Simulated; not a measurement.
# CoI2, PBE: a self-consistent calculation at fixed positions

Program: an electronic-structure code (development build), plane waves with its own PAW datasets. The cell matches entry 9009100 of the Crystallography Open Database, at 1.009 times its volume per atom.

## Input

Lengths are in Å, energies in eV and positions fractional. Keys for the starting density, mixing and convergence are left out.

```yaml
crystal:
  lattice:
    - [1.985803, 3.439511, 0.0]
    - [-1.985803, 3.439511, 0.0]
    - [0.0, 0.0, 6.66949]
  atoms:
    - { symbol: Co, position: [0.0, 0.0, 0.0] }
    - { symbol: I, position: [0.33333, 0.33334, 0.25] }
    - { symbol: I, position: [0.66667, 0.66666, 0.75] }
kpoints:
  mp_grid: { grid: [5, 5, 3], shift: [0.0, 0.0, 0.5] }
magnetization:
  spin_polarized: false
scf:
  occupations: { method: fermi_dirac }
  lower_state_search: "off"
hamiltonian:
  pseudopotentials: { kind: paw }
  xc: pbe
basis:
  ecutwfc: 420
```

## Result

- Free energy: -20151.4189 eV per cell, -6717.1396 eV per atom (its zero depends on the PAW datasets)
- Energy extrapolated to zero smearing: -20151.3394 eV per cell
- Valence electrons: 51
- k-points at the start of the run: 12
- Spin: not polarised

Electrons near each atom are the smooth valence density's integral over a sphere (radii in Å: Co 1.39, I 1.40). The spheres may overlap, only waves up to 11 Å⁻¹ are summed, and the values aren't ionic charges.

| Atom | Electrons |
|---|---|
| Co 1 | 16.13 |
| I 2 | 15.02 |
| I 3 | 15.02 |

Long-wave Fourier components of the smooth valence density, as its integral over the cell times exp(-iG·r), in electrons:

| h k l | d, Å | Re | Im |
|---|---|---|---|
| 0 0 1 | 6.670 | 15.8 | 0.00 |
| 1 0 0 | 3.439 | 2.14 | 0.00 |
| 0 1 0 | 3.439 | 2.14 | 0.00 |
| 1 1 0 | 3.439 | 2.14 | 0.00 |
| 0 0 2 | 3.335 | -8.75 | 0.00 |
| 1 0 1 | 3.057 | -5.09 | 0.00 |
| 1 0 -1 | 3.057 | 30.4 | 0.00 |
| 0 1 1 | 3.057 | -5.09 | 0.00 |
| 0 1 -1 | 3.057 | 30.4 | 0.00 |
| 1 1 1 | 3.057 | 30.4 | 0.00 |
| 1 1 -1 | 3.057 | -5.09 | 0.00 |
| 1 0 2 | 2.394 | 19.0 | 0.00 |
| 1 0 -2 | 2.394 | 19.0 | 0.00 |
| 0 1 2 | 2.394 | 19.0 | 0.00 |

This state isn't known to be the ground state.
